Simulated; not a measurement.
# Br4K2Co2, PBE: a self-consistent calculation at fixed positions

Program: an electronic-structure code (development build), plane waves with its own PAW datasets. The cell is a known structure type with other elements put in, then strained and with its atoms displaced. It was generated, and needn't be a real material.

## Input

Lengths are in Å, energies in eV and positions fractional. Keys for the starting density, mixing and convergence are left out.

```yaml
crystal:
  lattice:
    - [4.704613, 0.006361, 0.025573]
    - [0.006361, 4.703888, -0.015405]
    - [0.053064, -0.031966, 9.684169]
  atoms:
    - { symbol: Br, position: [0.764692, 0.245632, 0.002393] }
    - { symbol: Br, position: [0.237376, 0.747579, 0.005485] }
    - { symbol: K, position: [0.226538, 0.295822, 0.65179] }
    - { symbol: K, position: [0.759981, 0.721144, 0.348755] }
    - { symbol: Co, position: [0.242946, 0.235481, 0.104152] }
    - { symbol: Co, position: [0.747291, 0.728424, 0.935121] }
    - { symbol: Br, position: [0.216306, 0.23179, 0.310326] }
    - { symbol: Br, position: [0.745135, 0.764666, 0.697599] }
kpoints:
  mp_grid: { grid: [4, 4, 2], shift: [0.0, 0.5, 0.0] }
magnetization:
  spin_polarized: false
scf:
  occupations: { method: fermi_dirac }
  lower_state_search: "off"
hamiltonian:
  pseudopotentials: { kind: paw }
  xc: pbe
basis:
  ecutwfc: 420
```

## Result

- Free energy: -24463.6179 eV per cell, -3057.9522 eV per atom (its zero depends on the PAW datasets)
- Energy extrapolated to zero smearing: -24463.4862 eV per cell
- Valence electrons: 80
- k-points at the start of the run: 16
- Spin: not polarised

Electrons near each atom are the smooth valence density's integral over a sphere (radii in Å: Br 1.40, K 1.40, Co 1.39). The spheres may overlap, only waves up to 11 Å⁻¹ are summed, and the values aren't ionic charges.

| Atom | Electrons |
|---|---|
| Br 1 | 6.23 |
| Br 2 | 6.23 |
| K 3 | 7.82 |
| K 4 | 7.82 |
| Co 5 | 17.01 |
| Co 6 | 16.76 |
| Br 7 | 6.53 |
| Br 8 | 6.19 |

Long-wave Fourier components of the smooth valence density, as its integral over the cell times exp(-iG·r), in electrons:

| h k l | d, Å | Re | Im |
|---|---|---|---|
| 0 0 1 | 9.684 | 27.0 | -3.69 |
| 0 0 2 | 4.842 | 11.9 | -3.69 |
| 1 0 0 | 4.704 | 3.56 | 0.19 |
| 0 1 0 | 4.704 | -2.72 | 0.12 |
| 1 0 1 | 4.250 | -12.8 | 0.84 |
| 0 1 -1 | 4.242 | 13.5 | 4.05 |
| 0 1 1 | 4.220 | -12.1 | -0.39 |
| 1 0 -1 | 4.213 | 12.6 | 3.01 |
| 1 0 2 | 3.393 | -28.9 | 4.82 |
| 0 1 -2 | 3.385 | 27.4 | 7.26 |
| 0 1 2 | 3.363 | -28.4 | 3.50 |
| 1 0 -2 | 3.356 | 28.3 | 6.04 |
| 1 1 0 | 3.331 | -37.1 | -4.50 |
| 1 -1 0 | 3.322 | 36.8 | -0.28 |

This state isn't known to be the ground state.
